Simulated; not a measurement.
# Br6TeK2, a composed functional: a self-consistent calculation at fixed positions

Program: an electronic-structure code (development build), plane waves with its own PAW datasets. The cell is strained, with displaced atoms. It was generated, and needn't be a real material.

## Input

Lengths are in Å, energies in eV and positions fractional. Keys for the starting density, mixing and convergence are left out.

```yaml
crystal:
  lattice:
    - [-0.013557, 5.376815, 5.335195]
    - [5.337325, -0.003628, 5.325266]
    - [5.340756, 5.370317, -0.007059]
  atoms:
    - { symbol: Br, position: [0.710606, 0.240335, 0.259034] }
    - { symbol: Br, position: [0.242456, 0.766344, 0.227876] }
    - { symbol: Br, position: [0.268487, 0.7007, 0.769916] }
    - { symbol: Br, position: [0.765334, 0.19239, 0.753293] }
    - { symbol: Br, position: [0.218645, 0.267209, 0.778377] }
    - { symbol: Br, position: [0.777593, 0.746539, 0.224678] }
    - { symbol: Te, position: [0.048252, 0.031781, 0.94945] }
    - { symbol: K, position: [0.25529, 0.262726, 0.252547] }
    - { symbol: K, position: [0.767596, 0.773961, 0.749132] }
kpoints:
  mp_grid: { grid: [3, 3, 3], shift: [0.5, 0.0, 0.5] }
magnetization:
  spin_polarized: false
scf:
  occupations: { method: gaussian, width: 0.0111 }
  lower_state_search: "off"
hamiltonian:
  pseudopotentials: { kind: paw }
  xc:
    exchange: { pbe: { weight: 1.0, kappa: 0.887, mu: 0.2482 } }
    correlation: lyp
basis:
  ecutwfc: 420
```

## Result

- Free energy: -26901.1710 eV per cell, -2989.0190 eV per atom (its zero depends on the PAW datasets)
- Energy extrapolated to zero smearing: -26901.1710 eV per cell
- Valence electrons: 76
- k-points at the start of the run: 14
- Spin: not polarised

Electrons near each atom are the smooth valence density's integral over a sphere (radii in Å: Br 1.40, Te 1.40, K 1.40). The spheres may overlap, only waves up to 11 Å⁻¹ are summed, and the values aren't ionic charges.

| Atom | Electrons |
|---|---|
| Br 1 | 6.03 |
| Br 2 | 6.10 |
| Br 3 | 6.04 |
| Br 4 | 6.10 |
| Br 5 | 6.35 |
| Br 6 | 6.07 |
| Te 7 | 14.17 |
| K 8 | 7.77 |
| K 9 | 7.78 |

Long-wave Fourier components of the smooth valence density, as its integral over the cell times exp(-iG·r), in electrons:

| h k l | d, Å | Re | Im |
|---|---|---|---|
| 1 0 0 | 6.191 | 14.3 | -3.80 |
| 0 0 1 | 6.181 | 15.9 | 3.89 |
| 0 1 0 | 6.176 | 14.3 | -2.33 |
| 1 1 1 | 6.170 | 11.9 | -1.90 |
| 1 0 1 | 5.375 | 9.38 | 0.66 |
| 0 1 1 | 5.346 | 8.84 | 3.72 |
| 1 1 0 | 5.334 | 7.75 | 0.53 |
| 1 -1 0 | 3.794 | 15.2 | 1.89 |
| 2 1 1 | 3.787 | 12.6 | -7.42 |
| 1 1 2 | 3.787 | 14.4 | -3.66 |
| 0 1 -1 | 3.785 | 13.3 | -4.83 |
| 1 0 -1 | 3.782 | 13.3 | -9.28 |
| 1 2 1 | 3.770 | 13.1 | -7.65 |
| 2 0 1 | 3.241 | 6.05 | -2.78 |

This state isn't known to be the ground state.
